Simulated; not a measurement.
# Sb2Fe2F12O4Na2Mn2, r2SCAN: a self-consistent calculation at fixed positions

Program: an electronic-structure code (development build), plane waves with its own PAW datasets. The cell is a stack of two films. It was generated, and needn't be a real material.

## Input

Lengths are in Å, energies in eV and positions fractional. Keys for the starting density, mixing and convergence are left out.

```yaml
crystal:
  lattice:
    - [5.646633, -0.014488, 0.022285]
    - [-0.01269, 4.953237, -0.02275]
    - [0.047192, -0.055, 11.958166]
  atoms:
    - { symbol: Sb, position: [0.438787, 0.745313, 0.336591] }
    - { symbol: Sb, position: [0.941398, 0.383616, 0.338726] }
    - { symbol: Fe, position: [0.571777, 0.315506, 0.094012], spin: 4.0 }
    - { symbol: Fe, position: [0.087994, 0.819695, 0.100319], spin: 4.0 }
    - { symbol: F, position: [0.346149, 0.63316, 0.051506] }
    - { symbol: F, position: [0.280819, 0.118848, 0.15141] }
    - { symbol: F, position: [0.778178, 0.026413, 0.156402] }
    - { symbol: F, position: [0.846504, 0.529349, 0.048257] }
    - { symbol: O, position: [0.793922, 0.655674, 0.428185] }
    - { symbol: O, position: [0.093157, 0.667019, 0.24505] }
    - { symbol: O, position: [0.607436, 0.487124, 0.247207] }
    - { symbol: O, position: [0.262786, 0.483169, 0.430077] }
    - { symbol: Na, position: [0.109957, 0.96549, 0.536921] }
    - { symbol: Na, position: [0.593707, 0.454246, 0.536906] }
    - { symbol: Mn, position: [0.761293, 0.95048, 0.769704], spin: 4.5 }
    - { symbol: Mn, position: [0.262801, 0.451653, 0.768635], spin: 4.5 }
    - { symbol: F, position: [0.969806, 0.218815, 0.830718] }
    - { symbol: F, position: [0.071684, 0.729454, 0.716012] }
    - { symbol: F, position: [0.546419, 0.69074, 0.70885] }
    - { symbol: F, position: [0.472594, 0.201623, 0.830932] }
    - { symbol: F, position: [0.764753, 0.115967, 0.626071] }
    - { symbol: F, position: [0.234758, 0.617209, 0.913704] }
    - { symbol: F, position: [0.733374, 0.798247, 0.915059] }
    - { symbol: F, position: [0.281263, 0.307983, 0.623396] }
kpoints:
  mp_grid: { grid: [3, 4, 2], shift: [0.0, 0.0, 0.5] }
magnetization:
  spin_polarized: true
scf:
  occupations: { method: fermi_dirac, width: 0.045 }
hamiltonian:
  pseudopotentials: { kind: paw }
  xc: r2scan
basis:
  ecutwfc: 500
```

## Result

- Free energy: -44753.1828 eV per cell, -1864.7160 eV per atom (its zero depends on the PAW datasets)
- Energy extrapolated to zero smearing: -44753.1662 eV per cell
- Valence electrons: 218
- k-points at the start of the run: 12
- Spin: collinear

Electrons near each atom are the smooth valence density's integral over a sphere (radii in Å: Sb 1.40, Fe 1.40, F 0.96, O 0.95, Na 1.40, Mn 1.40). The spheres may overlap, only waves up to 11 Å⁻¹ are summed, and the values aren't ionic charges. The spin moments are the program's own, from other spheres that don't overlap.

| Atom | Electrons | Spin moment, μB |
|---|---|---|
| Sb 1 | 13.34 | 0.00 |
| Sb 2 | 13.39 | 0.00 |
| Fe 3 | 15.22 | 3.79 |
| Fe 4 | 15.68 | -3.73 |
| F 5 | 6.78 | -0.13 |
| F 6 | 6.75 | -0.03 |
| F 7 | 6.72 | 0.04 |
| F 8 | 6.72 | 0.04 |
| O 9 | 5.76 | 0.01 |
| O 10 | 5.76 | -0.20 |
| O 11 | 5.78 | 0.15 |
| O 12 | 5.72 | 0.00 |
| Na 13 | 8.27 | 0.00 |
| Na 14 | 8.74 | 0.00 |
| Mn 15 | 14.73 | 3.34 |
| Mn 16 | 14.96 | 3.25 |
| F 17 | 6.72 | 0.03 |
| F 18 | 6.76 | 0.04 |
| F 19 | 6.76 | 0.04 |
| F 20 | 6.74 | 0.05 |
| F 21 | 6.74 | 0.02 |
| F 22 | 6.72 | -0.08 |
| F 23 | 6.68 | -0.01 |
| F 24 | 6.77 | 0.03 |

Long-wave Fourier components of the smooth valence density, as its integral over the cell times exp(-iG·r), in electrons:

| h k l | d, Å | Re | Im |
|---|---|---|---|
| 0 0 1 | 11.957 | 13.1 | 0.57 |
| 0 0 2 | 5.979 | -23.5 | -13.1 |
| 1 0 0 | 5.646 | -1.03 | -2.47 |
| 1 0 1 | 5.121 | -0.39 | -1.43 |
| 1 0 -1 | 5.090 | -0.93 | 1.85 |
| 0 1 0 | 4.953 | -25.3 | 12.2 |
| 0 1 -1 | 4.591 | -1.35 | -8.07 |
| 0 1 1 | 4.561 | 14.2 | 17.7 |
| 1 0 2 | 4.121 | -2.66 | 2.49 |
| 1 0 -2 | 4.089 | 1.32 | -3.04 |
| 0 0 3 | 3.986 | -9.04 | -39.6 |
| 0 1 -2 | 3.832 | 3.93 | 19.7 |
| 0 1 2 | 3.797 | -16.8 | -15.8 |
| 1 -1 0 | 3.733 | 8.45 | 7.23 |

This state isn't known to be the ground state.
